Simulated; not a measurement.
# NiSc3H4, PBEsol with spin-orbit coupling: a self-consistent calculation at fixed positions

Program: an electronic-structure code (development build), plane waves with its own PAW datasets. The cell is a known structure type with other elements put in, at an estimated volume. It was generated, and needn't be a real material.

## Input

Lengths are in Å, energies in eV and positions fractional. Keys for the starting density, mixing and convergence are left out.

```yaml
crystal:
  lattice:
    - [0.0, 4.313119, 0.0]
    - [3.316095, 0.0, 0.0]
    - [1.658048, 2.15656, -5.953154]
  atoms:
    - { symbol: Ni, position: [0.0, 0.5, 0.0], spin: 2, spin_axis: [0.25332, 0.32949, -0.90954] }
    - { symbol: Sc, position: [0.5, 0.0, 0.0] }
    - { symbol: Sc, position: [0.81111, 0.81111, 0.37778] }
    - { symbol: Sc, position: [0.18889, 0.18889, 0.62222] }
    - { symbol: H, position: [0.4598, 0.6252, 0.7496] }
    - { symbol: H, position: [0.7906, 0.6252, 0.7496] }
    - { symbol: H, position: [0.5402, 0.3748, 0.2504] }
    - { symbol: H, position: [0.2094, 0.3748, 0.2504] }
kpoints:
  mp_grid: { grid: [5, 6, 3], shift: [0.0, 0.0, 0.0] }
magnetization:
  noncollinear: true
  spin_orbit: true
scf:
  occupations: { method: fermi_dirac }
hamiltonian:
  pseudopotentials: { kind: paw_fr }
  xc: pbesol
basis:
  ecutwfc: 420
```

## Result

- Free energy: -12204.0683 eV per cell, -1525.5085 eV per atom (its zero depends on the PAW datasets)
- Energy extrapolated to zero smearing: -12203.9998 eV per cell
- Valence electrons: 55
- k-points at the start of the run: 46
- Spin: spinor wavefunctions, with every site's spin moment under 0.01 μB

Electrons near each atom are the smooth valence density's integral over a sphere (radii in Å: Ni 1.38, Sc 1.40, H 0.66). The spheres may overlap, only waves up to 11 Å⁻¹ are summed, and the values aren't ionic charges.

| Atom | Electrons |
|---|---|
| Ni 1 | 17.75 |
| Sc 2 | 9.68 |
| Sc 3 | 9.62 |
| Sc 4 | 9.62 |
| H 5 | 0.61 |
| H 6 | 0.61 |
| H 7 | 0.61 |
| H 8 | 0.61 |

Long-wave Fourier components of the smooth valence density, as its integral over the cell times exp(-iG·r), in electrons:

| h k l | d, Å | Re | Im |
|---|---|---|---|
| 0 0 1 | 5.953 | 12.5 | 0.00 |
| 1 0 1 | 4.055 | 12.3 | 0.00 |
| 1 0 0 | 4.055 | 12.3 | 0.00 |
| 0 1 1 | 3.195 | -4.26 | 0.00 |
| 0 1 0 | 3.195 | -4.26 | 0.00 |
| 0 0 2 | 2.977 | 17.8 | 0.00 |
| 1 0 2 | 2.921 | -3.01 | 0.00 |
| 1 0 -1 | 2.921 | -3.01 | 0.00 |
| 1 -1 0 | 2.629 | -6.02 | 0.00 |
| 1 1 1 | 2.629 | -6.02 | 0.00 |
| 0 1 2 | 2.545 | -15.3 | 0.00 |
| 0 1 -1 | 2.545 | -15.3 | 0.00 |
| 1 1 2 | 2.405 | -24.3 | 0.00 |
| 1 -1 -1 | 2.405 | -24.3 | 0.00 |

This state isn't known to be the ground state.
